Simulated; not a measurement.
# Ir2Nb6, a composed functional: a self-consistent calculation at fixed positions

Program: an electronic-structure code (development build), plane waves with its own PAW datasets. The cell matches entry 4124664 of the Crystallography Open Database, at 1.019 times its volume per atom.

## Input

Lengths are in Å, energies in eV and positions fractional. Keys for the starting density, mixing and convergence are left out.

```yaml
crystal:
  lattice:
    - [5.16260576, 0.0, 0.0]
    - [0.0, 5.16260576, 0.0]
    - [0.0, 0.0, 5.16260576]
  atoms:
    - { symbol: Ir, position: [0.0, 0.0, 0.0] }
    - { symbol: Ir, position: [0.5, 0.5, 0.5] }
    - { symbol: Nb, position: [0.25, 0.0, 0.5] }
    - { symbol: Nb, position: [0.5, 0.75, 0.0] }
    - { symbol: Nb, position: [0.75, 0.0, 0.5] }
    - { symbol: Nb, position: [0.5, 0.25, 0.0] }
    - { symbol: Nb, position: [0.0, 0.5, 0.75] }
    - { symbol: Nb, position: [0.0, 0.5, 0.25] }
kpoints:
  mp_grid: { grid: [4, 4, 4], shift: [0.5, 0.5, 0.5] }
magnetization:
  spin_polarized: false
scf:
  occupations: { method: gaussian, width: 0.1698 }
  lower_state_search: "off"
hamiltonian:
  pseudopotentials: { kind: paw }
  xc: { exchange: { slater: 0.24, pbe: 0.76 }, correlation: pbe }
basis:
  ecutwfc: 420
```

## Result

- Free energy: -50790.6903 eV per cell, -6348.8363 eV per atom (its zero depends on the PAW datasets)
- Energy extrapolated to zero smearing: -50790.6416 eV per cell
- Valence electrons: 112
- k-points at the start of the run: 4
- Spin: not polarised

Electrons near each atom are the smooth valence density's integral over a sphere (radii in Å: Ir 1.40, Nb 1.40). The spheres may overlap, only waves up to 11 Å⁻¹ are summed, and the values aren't ionic charges.

| Atom | Electrons |
|---|---|
| Ir 1 | 16.04 |
| Ir 2 | 16.04 |
| Nb 3 | 11.50 |
| Nb 4 | 11.50 |
| Nb 5 | 11.50 |
| Nb 6 | 11.50 |
| Nb 7 | 11.50 |
| Nb 8 | 11.50 |

Long-wave Fourier components of the smooth valence density, as its integral over the cell times exp(-iG·r), in electrons:

| h k l | d, Å | Re | Im |
|---|---|---|---|
| 0 1 1 | 3.651 | 6.97 | 0.00 |
| 0 1 -1 | 3.651 | 6.97 | 0.00 |
| 1 0 1 | 3.651 | 6.97 | 0.00 |
| 1 0 -1 | 3.651 | 6.97 | 0.00 |
| 1 1 0 | 3.651 | 6.97 | 0.00 |
| 1 -1 0 | 3.651 | 6.97 | 0.00 |
| 0 0 2 | 2.581 | 28.3 | 0.00 |
| 0 2 0 | 2.581 | 28.3 | 0.00 |
| 2 0 0 | 2.581 | 28.3 | 0.00 |
| 0 1 2 | 2.309 | 18.9 | 0.00 |
| 0 1 -2 | 2.309 | 18.9 | 0.00 |
| 0 2 1 | 2.309 | -18.9 | 0.00 |
| 0 2 -1 | 2.309 | -18.9 | 0.00 |
| 1 0 2 | 2.309 | -18.9 | 0.00 |

This state isn't known to be the ground state.
